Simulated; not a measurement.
# LaRh3B, PBE: a self-consistent calculation at fixed positions

Program: an electronic-structure code (development build), plane waves with its own PAW datasets. The cell is strained, with displaced atoms. It was generated, and needn't be a real material.

## Input

Lengths are in Å, energies in eV and positions fractional. Keys for the starting density, mixing and convergence are left out.

```yaml
crystal:
  lattice:
    - [4.364538, -0.007745, 0.013003]
    - [-0.007745, 4.219882, -0.049688]
    - [0.013003, -0.049688, 4.332294]
  atoms:
    - { symbol: La, position: [0.995973, 0.006055, 0.003651] }
    - { symbol: Rh, position: [0.999535, 0.492296, 0.51816] }
    - { symbol: Rh, position: [0.473009, 0.003021, 0.485295] }
    - { symbol: Rh, position: [0.49957, 0.510534, 0.003274] }
    - { symbol: B, position: [0.51102, 0.511576, 0.489925] }
kpoints:
  mp_grid: { grid: [4, 4, 4], shift: [0.5, 0.0, 0.5] }
magnetization:
  spin_polarized: false
scf:
  occupations: { method: fermi_dirac }
  lower_state_search: "off"
hamiltonian:
  pseudopotentials: { kind: paw }
  xc: pbe
basis:
  ecutwfc: 420
```

## Result

- Free energy: -25618.0062 eV per cell, -5123.6012 eV per atom (its zero depends on the PAW datasets)
- Energy extrapolated to zero smearing: -25617.9468 eV per cell
- Valence electrons: 65
- k-points at the start of the run: 32
- Spin: not polarised

Electrons near each atom are the smooth valence density's integral over a sphere (radii in Å: La 1.40, Rh 1.40, B 1.15). The spheres may overlap, only waves up to 11 Å⁻¹ are summed, and the values aren't ionic charges.

| Atom | Electrons |
|---|---|
| La 1 | 8.36 |
| Rh 2 | 16.35 |
| Rh 3 | 16.40 |
| Rh 4 | 16.36 |
| B 5 | 3.17 |

Long-wave Fourier components of the smooth valence density, as its integral over the cell times exp(-iG·r), in electrons:

| h k l | d, Å | Re | Im |
|---|---|---|---|
| 1 0 0 | 4.364 | -8.79 | -1.97 |
| 0 0 1 | 4.331 | -8.83 | -0.27 |
| 0 1 0 | 4.219 | -8.88 | -0.11 |
| 1 0 1 | 3.083 | -5.71 | 4.26 |
| 1 0 -1 | 3.065 | -5.38 | -0.70 |
| 0 1 -1 | 3.058 | -5.46 | 3.21 |
| 1 -1 0 | 3.039 | -5.22 | -0.53 |
| 1 1 0 | 3.028 | -5.29 | -3.14 |
| 0 1 1 | 2.988 | -5.35 | -0.81 |
| 1 -1 1 | 2.512 | 28.4 | 1.53 |
| 1 1 -1 | 2.497 | 28.5 | 1.86 |
| 1 1 1 | 2.467 | 27.9 | 0.81 |
| 1 -1 -1 | 2.464 | 28.0 | 2.53 |
| 2 0 0 | 2.182 | 24.8 | 2.58 |

This state isn't known to be the ground state.
